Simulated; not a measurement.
# Ga2ZnNa6, a composed functional: a self-consistent calculation at fixed positions

Program: an electronic-structure code (development build), plane waves with its own PAW datasets. The cell is a known structure type with other elements put in, then strained and with its atoms displaced. It was generated, and needn't be a real material.

## Input

Lengths are in Å, energies in eV and positions fractional. Keys for the starting density, mixing and convergence are left out.

```yaml
crystal:
  lattice:
    - [0.00925, 5.272573, -0.02755]
    - [4.892901, -2.627771, 0.052948]
    - [1.199507, 0.048639, -8.706779]
  atoms:
    - { symbol: Ga, position: [0.132713, 0.311628, 0.727734] }
    - { symbol: Ga, position: [0.785876, 0.639085, 0.21381] }
    - { symbol: Zn, position: [0.071423, 0.076589, 0.966793] }
    - { symbol: Na, position: [0.40715, 0.946041, 0.742002] }
    - { symbol: Na, position: [0.533281, 0.077535, 0.275754] }
    - { symbol: Na, position: [0.245799, 0.60649, 0.047215] }
    - { symbol: Na, position: [0.767553, 0.416715, 0.920848] }
    - { symbol: Na, position: [0.145529, 0.417991, 0.383562] }
    - { symbol: Na, position: [0.778025, 0.619437, 0.587626] }
kpoints:
  mp_grid: { grid: [4, 4, 2], shift: [0.0, 0.5, 0.0] }
magnetization:
  spin_polarized: false
scf:
  occupations: { method: fermi_dirac }
  lower_state_search: "off"
hamiltonian:
  pseudopotentials: { kind: paw }
  xc: { exchange: b88, correlation: pbe }
basis:
  ecutwfc: 420
```

## Result

- Free energy: -19843.0930 eV per cell, -2204.7881 eV per atom (its zero depends on the PAW datasets)
- Energy extrapolated to zero smearing: -19843.0218 eV per cell
- Valence electrons: 92
- k-points at the start of the run: 16
- Spin: not polarised

Electrons near each atom are the smooth valence density's integral over a sphere (radii in Å: Ga 1.40, Zn 1.40, Na 1.40). The spheres may overlap, only waves up to 11 Å⁻¹ are summed, and the values aren't ionic charges.

| Atom | Electrons |
|---|---|
| Ga 1 | 11.99 |
| Ga 2 | 11.83 |
| Zn 3 | 11.22 |
| Na 4 | 8.31 |
| Na 5 | 8.29 |
| Na 6 | 8.39 |
| Na 7 | 8.37 |
| Na 8 | 8.30 |
| Na 9 | 8.27 |

Long-wave Fourier components of the smooth valence density, as its integral over the cell times exp(-iG·r), in electrons:

| h k l | d, Å | Re | Im |
|---|---|---|---|
| 0 0 1 | 8.716 | 12.5 | 3.01 |
| 0 1 0 | 4.857 | -13.4 | -5.25 |
| 1 0 0 | 4.638 | 12.3 | -3.07 |
| 1 -1 0 | 4.630 | 0.48 | -1.58 |
| 0 1 1 | 4.495 | 15.6 | 3.94 |
| 0 0 2 | 4.358 | -11.1 | 0.78 |
| 1 0 1 | 4.220 | 17.1 | 2.33 |
| 1 -1 -1 | 4.180 | 6.14 | -4.79 |
| 0 1 -1 | 4.028 | -6.24 | -6.30 |
| 1 -1 1 | 4.003 | -4.40 | -0.16 |
| 1 0 -1 | 3.979 | -4.69 | -8.66 |
| 0 1 2 | 3.473 | 10.0 | 7.24 |
| 1 0 2 | 3.294 | 17.6 | 0.46 |
| 1 -1 -2 | 3.259 | 12.6 | 8.43 |

This state isn't known to be the ground state.
